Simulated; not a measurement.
# Ir2, PBEsol: a self-consistent calculation at fixed positions

Program: an electronic-structure code (development build), plane waves with its own PAW datasets. The cell is a known structure type with other elements put in, then strained and with its atoms displaced. It was generated, and needn't be a real material.

## Input

Lengths are in Å, energies in eV and positions fractional. Keys for the starting density, mixing and convergence are left out.

```yaml
crystal:
  lattice:
    - [-2.022039, -0.03715, 2.038032]
    - [1.969498, -0.059606, 1.985491]
    - [-0.022456, 3.995322, -0.096756]
  atoms:
    - { symbol: Ir, position: [0.9687, 0.992682, 0.020466], spin: 1, spin_axis: [-0.9382, 0.1748, 0.29872] }
    - { symbol: Ir, position: [0.513495, 0.518119, 0.46895], spin: 1, spin_axis: [-0.5209, 0.18593, 0.83312] }
kpoints:
  mp_grid: { grid: [6, 6, 5], shift: [0.5, 0.0, 0.5] }
magnetization:
  noncollinear: true
  spin_orbit: false
scf:
  occupations: { method: fermi_dirac }
hamiltonian:
  pseudopotentials: { kind: paw }
  xc: pbesol
basis:
  ecutwfc: 420
```

## Result

- Free energy: -23597.4229 eV per cell, -11798.7114 eV per atom (its zero depends on the PAW datasets)
- Energy extrapolated to zero smearing: -23597.3830 eV per cell
- Valence electrons: 34
- k-points at the start of the run: 90
- Spin: spinor wavefunctions, with every site's spin moment under 0.01 μB

Electrons near each atom are the smooth valence density's integral over a sphere (radii in Å: Ir 1.40). The spheres may overlap, only waves up to 11 Å⁻¹ are summed, and the values aren't ionic charges.

| Atom | Electrons |
|---|---|
| Ir 1 | 15.92 |
| Ir 2 | 15.92 |

Long-wave Fourier components of the smooth valence density, as its integral over the cell times exp(-iG·r), in electrons:

| h k l | d, Å | Re | Im |
|---|---|---|---|
| 0 0 1 | 3.992 | 0.13 | -3.99 |
| 1 0 0 | 2.870 | -0.15 | 2.66 |
| 0 1 0 | 2.795 | 0.05 | 1.47 |
| 1 0 -1 | 2.359 | 14.1 | 0.32 |
| 0 1 -1 | 2.336 | 14.1 | -0.95 |
| 1 0 1 | 2.302 | 14.2 | 1.27 |
| 0 1 1 | 2.245 | 13.6 | -0.01 |
| 1 1 0 | 2.010 | 11.1 | 0.24 |
| 0 0 2 | 1.996 | 10.6 | 0.71 |
| 1 -1 0 | 1.995 | 11.2 | 1.01 |
| 1 1 -1 | 1.831 | 0.04 | 3.57 |
| 1 -1 1 | 1.793 | 0.11 | -0.91 |
| 1 -1 -1 | 1.776 | -0.11 | 1.97 |
| 1 1 1 | 1.761 | -0.03 | 0.51 |

This state isn't known to be the ground state.
